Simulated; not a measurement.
# Eu2S2, a composed functional: a self-consistent calculation at fixed positions

Program: an electronic-structure code (development build), plane waves with its own PAW datasets. The cell is a known structure type with other elements put in, at an estimated volume. It was generated, and needn't be a real material.

## Input

Lengths are in Å, energies in eV and positions fractional. Keys for the starting density, mixing and convergence are left out.

```yaml
crystal:
  lattice:
    - [0.0, 5.643136, 5.643136]
    - [2.821568, 0.0, 2.821568]
    - [2.821568, 2.821568, 0.0]
  atoms:
    - { symbol: Eu, position: [0.25, 0.5, 0.5], spin: 7.0 }
    - { symbol: Eu, position: [0.75, 0.5, 0.5], spin: 7.0 }
    - { symbol: S, position: [0.0, 0.0, 0.0], spin: 0.0 }
    - { symbol: S, position: [0.5, 0.0, 0.0], spin: 0.0 }
kpoints:
  mp_grid: { grid: [3, 6, 6], shift: [0.0, 0.0, 0.0] }
magnetization:
  spin_polarized: true
scf:
  occupations: { method: fermi_dirac, width: 0.02 }
hamiltonian:
  pseudopotentials: { kind: paw }
  xc:
    exchange: { pbe: { weight: 1.0, kappa: 0.844, mu: 0.172 } }
    correlation: lyp
basis:
  ecutwfc: 420
```

## Result

- Free energy: -19204.0630 eV per cell, -4801.0157 eV per atom (its zero depends on the PAW datasets)
- Energy extrapolated to zero smearing: -19204.0611 eV per cell
- Valence electrons: 46
- k-points at the start of the run: 56 (the crystal's symmetry wasn't imposed)
- Spin: collinear
- Total spin moment of the cell: about 13.8 μB

Electrons near each atom are the smooth valence density's integral over a sphere (radii in Å: Eu 1.40, S 1.32). The spheres may overlap, only waves up to 11 Å⁻¹ are summed, and the values aren't ionic charges. The spin moments are the program's own, from other spheres that don't overlap.

| Atom | Electrons | Spin moment, μB |
|---|---|---|
| Eu 1 | 14.90 | 6.64 |
| Eu 2 | 14.90 | 6.64 |
| S 3 | 5.51 | -0.04 |
| S 4 | 5.51 | -0.04 |

Long-wave Fourier components of the smooth valence density, as its integral over the cell times exp(-iG·r), in electrons:

| h k l | d, Å | Re | Im |
|---|---|---|---|
| 0 0 1 | 3.258 | -14.7 | 0.00 |
| 0 1 0 | 3.258 | -14.7 | 0.00 |
| 2 0 0 | 3.258 | -14.7 | 0.00 |
| 2 1 1 | 3.258 | -14.7 | 0.00 |
| 0 1 1 | 2.822 | 23.3 | 0.00 |
| 2 0 1 | 2.822 | 23.3 | 0.00 |
| 2 1 0 | 2.822 | 23.3 | 0.00 |
| 0 1 -1 | 1.995 | 13.5 | 0.00 |
| 2 0 -1 | 1.995 | 13.5 | 0.00 |
| 2 1 2 | 1.995 | 13.5 | 0.00 |
| 2 2 1 | 1.995 | 13.5 | 0.00 |
| 2 -1 0 | 1.995 | 13.5 | 0.00 |
| 4 1 1 | 1.995 | 13.5 | 0.00 |
| 0 1 2 | 1.702 | -8.41 | 0.00 |

This state isn't known to be the ground state.
